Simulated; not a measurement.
# Cs4Sn2As4, BLYP: a self-consistent calculation at fixed positions

Program: an electronic-structure code (development build), plane waves with its own PAW datasets. The cell is a known structure type with other elements put in, at an estimated volume, with no exact symmetry. It was generated, and needn't be a real material.

## Input

Lengths are in Å, energies in eV and positions fractional. Keys for the starting density, mixing and convergence are left out.

```yaml
crystal:
  lattice:
    - [0.00020167, 0.00031648, 7.08746629]
    - [7.46926081, -3.93932759, 3.54376959]
    - [7.47067549, 3.94239158, -3.54334428]
  atoms:
    - { symbol: Cs, position: [0.327256, 0.012716, 0.692475] }
    - { symbol: Cs, position: [0.654629, 0.024391, 0.328203] }
    - { symbol: Cs, position: [0.161196, 0.690729, 0.025707] }
    - { symbol: Cs, position: [0.80444, 0.31235, 0.963066] }
    - { symbol: Sn, position: [0.241035, 0.50681, 0.503505] }
    - { symbol: Sn, position: [0.724618, 0.490895, 0.474875] }
    - { symbol: As, position: [0.319802, 0.757842, 0.401462] }
    - { symbol: As, position: [0.607347, 0.260565, 0.553817] }
    - { symbol: As, position: [0.196996, 0.420216, 0.767988] }
    - { symbol: As, position: [0.891269, 0.551321, 0.219935] }
kpoints:
  mp_grid: { grid: [4, 3, 3], shift: [0.0, 0.0, 0.0] }
magnetization:
  spin_polarized: false
scf:
  occupations: { method: cold, width: 0.2871 }
  lower_state_search: "off"
hamiltonian:
  pseudopotentials: { kind: paw }
  xc: blyp
basis:
  ecutwfc: 420
```

## Result

- Free energy: -54308.8926 eV per cell, -5430.8893 eV per atom (its zero depends on the PAW datasets)
- Energy extrapolated to zero smearing: -54308.8926 eV per cell
- Valence electrons: 124
- k-points at the start of the run: 19
- Spin: not polarised

Electrons near each atom are the smooth valence density's integral over a sphere (radii in Å: Cs 1.40, Sn 1.40, As 1.40). The spheres may overlap, only waves up to 11 Å⁻¹ are summed, and the values aren't ionic charges.

| Atom | Electrons |
|---|---|
| Cs 1 | 6.67 |
| Cs 2 | 6.67 |
| Cs 3 | 6.70 |
| Cs 4 | 6.69 |
| Sn 5 | 12.57 |
| Sn 6 | 12.26 |
| As 7 | 14.13 |
| As 8 | 14.24 |
| As 9 | 14.04 |
| As 10 | 13.98 |

Long-wave Fourier components of the smooth valence density, as its integral over the cell times exp(-iG·r), in electrons:

| h k l | d, Å | Re | Im |
|---|---|---|---|
| 0 1 1 | 7.470 | 36.2 | 4.98 |
| 0 0 1 | 6.973 | -36.8 | -4.09 |
| 0 1 0 | 6.970 | -41.7 | -4.01 |
| 1 1 0 | 6.404 | 3.30 | 9.61 |
| 1 0 -1 | 6.403 | 5.66 | 8.01 |
| 1 0 0 | 5.270 | -3.49 | -7.69 |
| 1 1 -1 | 5.270 | -2.28 | -2.20 |
| 1 1 1 | 4.307 | -24.6 | -5.84 |
| 1 0 -2 | 4.307 | -22.9 | 10.1 |
| 1 -1 -1 | 4.306 | 18.0 | -9.57 |
| 1 2 0 | 4.306 | 22.0 | -1.11 |
| 0 1 2 | 4.211 | -21.0 | -1.75 |
| 0 2 1 | 4.209 | -26.0 | -3.09 |
| 1 2 1 | 4.075 | 8.77 | -3.79 |

This state isn't known to be the ground state.
